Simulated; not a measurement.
# Se4Au2Br2, PBE: a self-consistent calculation at fixed positions

Program: an electronic-structure code (development build), plane waves with its own PAW datasets. The cell is a known structure type with other elements put in, at an estimated volume. It was generated, and needn't be a real material.

## Input

Lengths are in Å, energies in eV and positions fractional. Keys for the starting density, mixing and convergence are left out.

```yaml
crystal:
  lattice:
    - [3.72726, 0.0, 0.0]
    - [0.0, 11.559468, 0.0]
    - [0.0, 0.0, 4.35674]
  atoms:
    - { symbol: Se, position: [0.5, 0.08158, 0.19745] }
    - { symbol: Se, position: [0.5, 0.41842, 0.19745] }
    - { symbol: Se, position: [0.5, 0.91842, 0.80255] }
    - { symbol: Se, position: [0.5, 0.58158, 0.80255] }
    - { symbol: Au, position: [0.0, 0.0, 0.5] }
    - { symbol: Au, position: [0.0, 0.5, 0.5] }
    - { symbol: Br, position: [0.0, 0.25, 0.73103] }
    - { symbol: Br, position: [0.0, 0.75, 0.26897] }
kpoints:
  mp_grid: { grid: [5, 2, 4], shift: [0.5, 0.5, 0.5] }
magnetization:
  spin_polarized: false
scf:
  occupations: { method: fermi_dirac }
  lower_state_search: "off"
hamiltonian:
  pseudopotentials: { kind: paw }
  xc: pbe
basis:
  ecutwfc: 420
```

## Result

- Free energy: -53741.5329 eV per cell, -6717.6916 eV per atom (its zero depends on the PAW datasets)
- Energy extrapolated to zero smearing: -53741.5249 eV per cell
- Valence electrons: 116
- k-points at the start of the run: 6
- Spin: not polarised

Electrons near each atom are the smooth valence density's integral over a sphere (radii in Å: Se 1.40, Au 1.40, Br 1.40). The spheres may overlap, only waves up to 11 Å⁻¹ are summed, and the values aren't ionic charges.

| Atom | Electrons |
|---|---|
| Se 1 | 14.95 |
| Se 2 | 14.95 |
| Se 3 | 14.95 |
| Se 4 | 14.95 |
| Au 5 | 18.05 |
| Au 6 | 18.05 |
| Br 7 | 6.00 |
| Br 8 | 6.00 |

Long-wave Fourier components of the smooth valence density, as its integral over the cell times exp(-iG·r), in electrons:

| h k l | d, Å | Re | Im |
|---|---|---|---|
| 0 2 0 | 5.780 | 50.9 | 0.00 |
| 0 0 1 | 4.357 | -13.9 | 0.00 |
| 0 1 1 | 4.077 | -14.7 | 0.00 |
| 0 1 -1 | 4.077 | 14.7 | 0.00 |
| 1 0 0 | 3.727 | -13.2 | 0.00 |
| 0 2 1 | 3.479 | -17.5 | 0.00 |
| 0 2 -1 | 3.479 | -17.5 | 0.00 |
| 1 2 0 | 3.132 | -4.99 | 0.00 |
| 1 -2 0 | 3.132 | -4.99 | 0.00 |
| 0 4 0 | 2.890 | 8.62 | 0.00 |
| 0 3 1 | 2.886 | -45.1 | 0.00 |
| 0 3 -1 | 2.886 | 45.1 | 0.00 |
| 1 0 1 | 2.832 | -36.3 | 0.00 |
| 1 0 -1 | 2.832 | -36.3 | 0.00 |

This state isn't known to be the ground state.
